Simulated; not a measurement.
# Pt12Hf4, a composed functional: a self-consistent calculation at fixed positions

Program: an electronic-structure code (development build), plane waves with its own PAW datasets. The cell is strained, with displaced atoms. It was generated, and needn't be a real material.

## Input

Lengths are in Å, energies in eV and positions fractional. Keys for the starting density, mixing and convergence are left out.

```yaml
crystal:
  lattice:
    - [5.547717, 0.0998, -0.128789]
    - [-2.687429, 4.889671, 0.153158]
    - [-0.210414, 0.167454, 8.897973]
  atoms:
    - { symbol: Pt, position: [0.495863, 0.027115, 0.992219] }
    - { symbol: Pt, position: [0.50702, 0.520466, 0.503026] }
    - { symbol: Pt, position: [0.994489, 0.479142, 0.00841] }
    - { symbol: Pt, position: [0.507698, 0.982367, 0.494866] }
    - { symbol: Pt, position: [0.489107, 0.496986, 0.01513] }
    - { symbol: Pt, position: [0.956901, 0.517919, 0.505428] }
    - { symbol: Hf, position: [0.391851, 0.656618, 0.231664] }
    - { symbol: Hf, position: [0.666065, 0.352305, 0.761786] }
    - { symbol: Hf, position: [0.026154, 0.998214, 0.014534] }
    - { symbol: Hf, position: [0.971475, 0.000368, 0.482933] }
    - { symbol: Pt, position: [0.849897, 0.674229, 0.253879] }
    - { symbol: Pt, position: [0.166573, 0.810132, 0.754016] }
    - { symbol: Pt, position: [0.357433, 0.164458, 0.246923] }
    - { symbol: Pt, position: [0.175616, 0.350841, 0.768853] }
    - { symbol: Pt, position: [0.81959, 0.155459, 0.261987] }
    - { symbol: Pt, position: [0.619636, 0.776932, 0.745615] }
kpoints:
  mp_grid: { grid: [4, 4, 2], shift: [0.0, 0.5, 0.0] }
magnetization:
  spin_polarized: false
scf:
  occupations: { method: fermi_dirac }
  lower_state_search: "off"
hamiltonian:
  pseudopotentials: { kind: paw }
  xc: { exchange: r2scan, correlation: pbe }
basis:
  ecutwfc: 500
```

## Result

- Free energy: -213354.1385 eV per cell, -13334.6337 eV per atom (its zero depends on the PAW datasets)
- Energy extrapolated to zero smearing: -213354.0940 eV per cell
- Valence electrons: 320
- k-points at the start of the run: 16
- Spin: not polarised

Electrons near each atom are the smooth valence density's integral over a sphere (radii in Å: Pt 1.40, Hf 1.40). The spheres may overlap, only waves up to 11 Å⁻¹ are summed, and the values aren't ionic charges.

| Atom | Electrons |
|---|---|
| Pt 1 | 17.43 |
| Pt 2 | 17.47 |
| Pt 3 | 17.38 |
| Pt 4 | 17.39 |
| Pt 5 | 17.60 |
| Pt 6 | 17.38 |
| Hf 7 | 24.50 |
| Hf 8 | 24.35 |
| Hf 9 | 24.27 |
| Hf 10 | 24.39 |
| Pt 11 | 17.51 |
| Pt 12 | 17.30 |
| Pt 13 | 17.45 |
| Pt 14 | 17.37 |
| Pt 15 | 17.50 |
| Pt 16 | 17.45 |

Long-wave Fourier components of the smooth valence density, as its integral over the cell times exp(-iG·r), in electrons:

| h k l | d, Å | Re | Im |
|---|---|---|---|
| 0 0 1 | 8.886 | 5.16 | -6.14 |
| 0 1 0 | 4.934 | -2.64 | 6.01 |
| 1 0 0 | 4.909 | -5.87 | 7.84 |
| 1 -1 0 | 4.757 | 14.5 | -1.31 |
| 0 0 2 | 4.443 | 0.10 | 1.10 |
| 0 1 1 | 4.385 | 3.75 | -22.4 |
| 1 0 -1 | 4.340 | 1.63 | -16.6 |
| 1 -1 -1 | 4.301 | -14.7 | 4.78 |
| 1 0 1 | 4.255 | -4.88 | -16.8 |
| 0 1 -1 | 4.246 | -10.9 | 3.50 |
| 1 -1 1 | 4.094 | 13.0 | -15.1 |
| 0 1 2 | 3.366 | 35.9 | 3.17 |
| 1 -1 -2 | 3.348 | 11.3 | 0.61 |
| 1 0 -2 | 3.333 | 33.2 | -3.83 |

This state isn't known to be the ground state.
